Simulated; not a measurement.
# SeO, r2SCAN: a self-consistent calculation at fixed positions

Program: an electronic-structure code (development build), plane waves with its own PAW datasets. The system is an isolated atom, molecule or cluster in a periodic box.

## Input

Lengths are in Å, energies in eV and positions fractional. Keys for the starting density, mixing and convergence are left out.

```yaml
crystal:
  lattice:
    - [11.241393, 0.0, 0.0]
    - [0.0, 11.241393, 0.0]
    - [0.0, 0.0, 11.241393]
  atoms:
    - { symbol: Se, position: [0.5, 0.5, 0.410711149], spin: 2.0 }
    - { symbol: O, position: [0.5, 0.5, 0.589288851] }
kpoints:
  mp_grid: { grid: [1, 1, 1], shift: [0.0, 0.0, 0.0] }
magnetization:
  spin_polarized: true
scf:
  occupations: { method: fermi_dirac }
hamiltonian:
  pseudopotentials: { kind: paw }
  xc: r2scan
basis:
  ecutwfc: 500
```

## Result

- Free energy: -6042.0646 eV per cell, -3021.0323 eV per atom (its zero depends on the PAW datasets)
- Energy extrapolated to zero smearing: -6042.0646 eV per cell
- Valence electrons: 22
- k-points at the start of the run: 1
- Spin: collinear
- Total spin moment of the cell: about 2.0 μB

Electrons near each atom are the smooth valence density's integral over a sphere (radii in Å: Se 1.40, O 0.95). The spheres may overlap, only waves up to 11 Å⁻¹ are summed, and the values aren't ionic charges. The spin moments are the program's own, from other spheres that don't overlap.

| Atom | Electrons | Spin moment, μB |
|---|---|---|
| Se 1 | 14.61 | 0.36 |
| O 2 | 5.26 | 0.85 |

Long-wave Fourier components of the smooth valence density, as its integral over the cell times exp(-iG·r), in electrons:

| h k l | d, Å | Re | Im |
|---|---|---|---|
| 0 0 1 | 11.241 | -18.1 | -4.88 |
| 0 1 0 | 11.241 | -21.3 | 0.00 |
| 1 0 0 | 11.241 | -21.3 | 0.00 |
| 0 1 1 | 7.949 | 17.5 | 4.72 |
| 0 1 -1 | 7.949 | 17.5 | -4.72 |
| 1 0 1 | 7.949 | 17.5 | 4.72 |
| 1 0 -1 | 7.949 | 17.5 | -4.72 |
| 1 1 0 | 7.949 | 20.6 | 0.00 |
| 1 -1 0 | 7.949 | 20.6 | 0.00 |
| 1 1 1 | 6.490 | -17.0 | -4.56 |
| 1 1 -1 | 6.490 | -17.0 | 4.56 |
| 1 -1 1 | 6.490 | -17.0 | -4.56 |
| 1 -1 -1 | 6.490 | -17.0 | 4.56 |
| 0 0 2 | 5.621 | 8.51 | 7.55 |

This state isn't known to be the ground state.
